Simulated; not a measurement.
# Ge4La4, r2SCAN: a self-consistent calculation at fixed positions

Program: an electronic-structure code (development build), plane waves with its own PAW datasets. The cell is disordered. It was generated, and needn't be a real material.

## Input

Lengths are in Å, energies in eV and positions fractional. Keys for the starting density, mixing and convergence are left out.

```yaml
crystal:
  lattice:
    - [6.711108, 0.084369, -1.205914]
    - [-1.014187, 5.725587, -1.104142]
    - [0.698301, 0.50661, 5.896766]
  atoms:
    - { symbol: Ge, position: [0.025176, 0.908541, 0.822557] }
    - { symbol: Ge, position: [0.097996, 0.300293, 0.05302] }
    - { symbol: Ge, position: [0.103766, 0.484767, 0.458255] }
    - { symbol: Ge, position: [0.797728, 0.252907, 0.601327] }
    - { symbol: La, position: [0.650475, 0.195706, 0.067694] }
    - { symbol: La, position: [0.295252, 0.98568, 0.437104] }
    - { symbol: La, position: [0.753037, 0.750181, 0.393306] }
    - { symbol: La, position: [0.401685, 0.635863, 0.865871] }
kpoints:
  mp_grid: { grid: [3, 3, 3], shift: [0.5, 0.0, 0.0] }
magnetization:
  spin_polarized: false
scf:
  occupations: { method: fermi_dirac }
  lower_state_search: "off"
hamiltonian:
  pseudopotentials: { kind: paw }
  xc: r2scan
basis:
  ecutwfc: 500
```

## Result

- Free energy: -42271.4802 eV per cell, -5283.9350 eV per atom (its zero depends on the PAW datasets)
- Energy extrapolated to zero smearing: -42271.3307 eV per cell
- Valence electrons: 100
- k-points at the start of the run: 14
- Spin: not polarised

Electrons near each atom are the smooth valence density's integral over a sphere (radii in Å: Ge 1.40, La 1.40). The spheres may overlap, only waves up to 11 Å⁻¹ are summed, and the values aren't ionic charges.

| Atom | Electrons |
|---|---|
| Ge 1 | 12.85 |
| Ge 2 | 12.96 |
| Ge 3 | 13.01 |
| Ge 4 | 12.87 |
| La 5 | 8.29 |
| La 6 | 8.21 |
| La 7 | 8.26 |
| La 8 | 8.26 |

Long-wave Fourier components of the smooth valence density, as its integral over the cell times exp(-iG·r), in electrons:

| h k l | d, Å | Re | Im |
|---|---|---|---|
| 1 0 0 | 6.748 | 22.8 | -2.58 |
| 0 0 1 | 5.898 | -5.87 | 5.95 |
| 0 1 0 | 5.823 | -0.64 | -11.5 |
| 1 -1 0 | 4.728 | -9.48 | 13.3 |
| 1 0 -1 | 4.615 | -1.14 | -11.5 |
| 0 1 -1 | 4.445 | 9.88 | -11.5 |
| 1 0 1 | 4.285 | -5.37 | -1.12 |
| 1 1 0 | 4.146 | 4.47 | -1.87 |
| 0 1 1 | 3.897 | 1.30 | 1.97 |
| 1 -1 1 | 3.790 | 19.2 | 6.18 |
| 1 1 -1 | 3.638 | 9.67 | -25.5 |
| 1 -1 -1 | 3.596 | 12.1 | 1.81 |
| 2 0 0 | 3.374 | -1.47 | -14.4 |
| 1 1 1 | 3.189 | 4.42 | 23.9 |

This state isn't known to be the ground state.
